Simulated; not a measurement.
# Y2H4, HSE06: a self-consistent calculation at fixed positions

Program: an electronic-structure code (development build), plane waves with its own PAW datasets. The cell is a known structure type with other elements put in, at an estimated volume. It was generated, and needn't be a real material.

## Input

Lengths are in Å, energies in eV and positions fractional. Keys for the starting density, mixing and convergence are left out.

```yaml
crystal:
  lattice:
    - [0.0, 3.439335, 3.439335]
    - [3.439335, 0.0, 3.439335]
    - [3.439335, 3.439335, 0.0]
  atoms:
    - { symbol: "Y", position: [0.0, 0.0, 0.0] }
    - { symbol: "Y", position: [0.25, 0.25, 0.25] }
    - { symbol: H, position: [0.625, 0.625, 0.625] }
    - { symbol: H, position: [0.125, 0.625, 0.625] }
    - { symbol: H, position: [0.625, 0.625, 0.125] }
    - { symbol: H, position: [0.625, 0.125, 0.625] }
kpoints:
  mp_grid: { grid: [3, 3, 3], shift: [0, 0, 0] }
magnetization:
  spin_polarized: false
scf:
  occupations: { method: fermi_dirac, width: 0.0484 }
hamiltonian:
  pseudopotentials: { kind: paw }
  xc: hse06
basis:
  ecutwfc: 420
```

## Result

The hybrid ran on the mesh above. Its free energy and density were then corrected to a 5×5×5 mesh, by adding the change that a PBE run showed between the two meshes.

- Free energy: -7761.1546 eV per cell, -1293.5258 eV per atom (its zero depends on the PAW datasets)
- Valence electrons: 26
- k-points at the start of the run: 4
- Spin: not polarised

Electrons near each atom are the smooth valence density's integral over a sphere (radii in Å: Y 1.40, H 0.66). The spheres may overlap, only waves up to 11 Å⁻¹ are summed, and the values aren't ionic charges.

| Atom | Electrons |
|---|---|
| Y 1 | 8.89 |
| Y 2 | 8.89 |
| H 3 | 0.52 |
| H 4 | 0.52 |
| H 5 | 0.52 |
| H 6 | 0.52 |

Long-wave Fourier components of the smooth valence density, as the integral over the cell of the density times exp(-iG·r), in electrons:

| h k l | d, Å | Re | Im |
|---|---|---|---|
| 0 0 1 | 3.971 | 5.56 | -5.56 |
| 0 1 0 | 3.971 | 5.56 | -5.56 |
| 1 0 0 | 3.971 | 5.56 | -5.56 |
| 1 1 1 | 3.971 | 5.56 | 5.56 |
| 0 1 -1 | 2.432 | 7.93 | 0.00 |
| 1 0 -1 | 2.432 | 7.93 | 0.00 |
| 1 1 2 | 2.432 | 7.93 | 0.00 |
| 1 2 1 | 2.432 | 7.93 | 0.00 |
| 1 -1 0 | 2.432 | 7.93 | 0.00 |
| 2 1 1 | 2.432 | 7.93 | 0.00 |
| 0 1 2 | 2.074 | 3.65 | 3.65 |
| 0 2 1 | 2.074 | 3.65 | 3.65 |
| 1 0 2 | 2.074 | 3.65 | 3.65 |
| 1 1 -1 | 2.074 | 3.65 | -3.65 |

This state isn't known to be the ground state.
